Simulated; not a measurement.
# Ir2C2Ba, PBE with spin-orbit coupling: a self-consistent calculation at fixed positions

Program: an electronic-structure code (development build), plane waves with its own PAW datasets. The cell is a known structure type with other elements put in, at an estimated volume. It was generated, and needn't be a real material.

## Input

Lengths are in Å, energies in eV and positions fractional. Keys for the starting density, mixing and convergence are left out.

```yaml
crystal:
  lattice:
    - [0.0, 3.94999, 0.0]
    - [3.94999, 0.0, 0.0]
    - [1.974995, 1.974995, -5.725226]
  atoms:
    - { symbol: Ir, position: [0.75, 0.25, 0.5], spin: 1, spin_axis: [0.31004, 0.31004, -0.89875] }
    - { symbol: Ir, position: [0.25, 0.75, 0.5], spin: 1, spin_axis: [0.31004, 0.31004, -0.89875] }
    - { symbol: C, position: [0.375, 0.375, 0.25] }
    - { symbol: C, position: [0.625, 0.625, 0.75] }
    - { symbol: Ba, position: [0.0, 0.0, 0.0] }
kpoints:
  mp_grid: { grid: [5, 5, 3], shift: [0.5, 0.5, 0.5] }
magnetization:
  noncollinear: true
  spin_orbit: true
scf:
  occupations: { method: cold, width: 0.2015 }
hamiltonian:
  pseudopotentials: { kind: paw_fr }
  xc: pbe
basis:
  ecutwfc: 420
```

## Result

- Free energy: -30386.2812 eV per cell, -6077.2562 eV per atom (its zero depends on the PAW datasets)
- Energy extrapolated to zero smearing: -30386.2792 eV per cell
- Valence electrons: 52
- k-points at the start of the run: 24
- Spin: spinor wavefunctions, with every site's spin moment under 0.01 μB

Electrons near each atom are the smooth valence density's integral over a sphere (radii in Å: Ir 1.40, C 1.06, Ba 1.40). The spheres may overlap, only waves up to 11 Å⁻¹ are summed, and the values aren't ionic charges.

| Atom | Electrons |
|---|---|
| Ir 1 | 15.78 |
| Ir 2 | 15.78 |
| C 3 | 3.31 |
| C 4 | 3.31 |
| Ba 5 | 7.40 |

Long-wave Fourier components of the smooth valence density, as its integral over the cell times exp(-iG·r), in electrons:

| h k l | d, Å | Re | Im |
|---|---|---|---|
| 0 0 1 | 5.725 | -21.9 | 0.00 |
| 0 1 0 | 3.734 | 0.84 | 0.00 |
| 0 1 1 | 3.734 | 0.84 | 0.00 |
| 1 0 0 | 3.734 | 0.84 | 0.00 |
| 1 0 1 | 3.734 | 0.84 | 0.00 |
| 0 0 2 | 2.863 | 17.5 | 0.00 |
| 1 1 1 | 2.793 | -11.2 | 0.00 |
| 1 -1 0 | 2.793 | -11.2 | 0.00 |
| 0 1 2 | 2.745 | 5.57 | 0.00 |
| 0 1 -1 | 2.745 | 5.57 | 0.00 |
| 1 0 2 | 2.745 | 5.57 | 0.00 |
| 1 0 -1 | 2.745 | 5.57 | 0.00 |
| 1 1 0 | 2.510 | 18.6 | 0.00 |
| 1 1 2 | 2.510 | 18.6 | 0.00 |

This state isn't known to be the ground state.
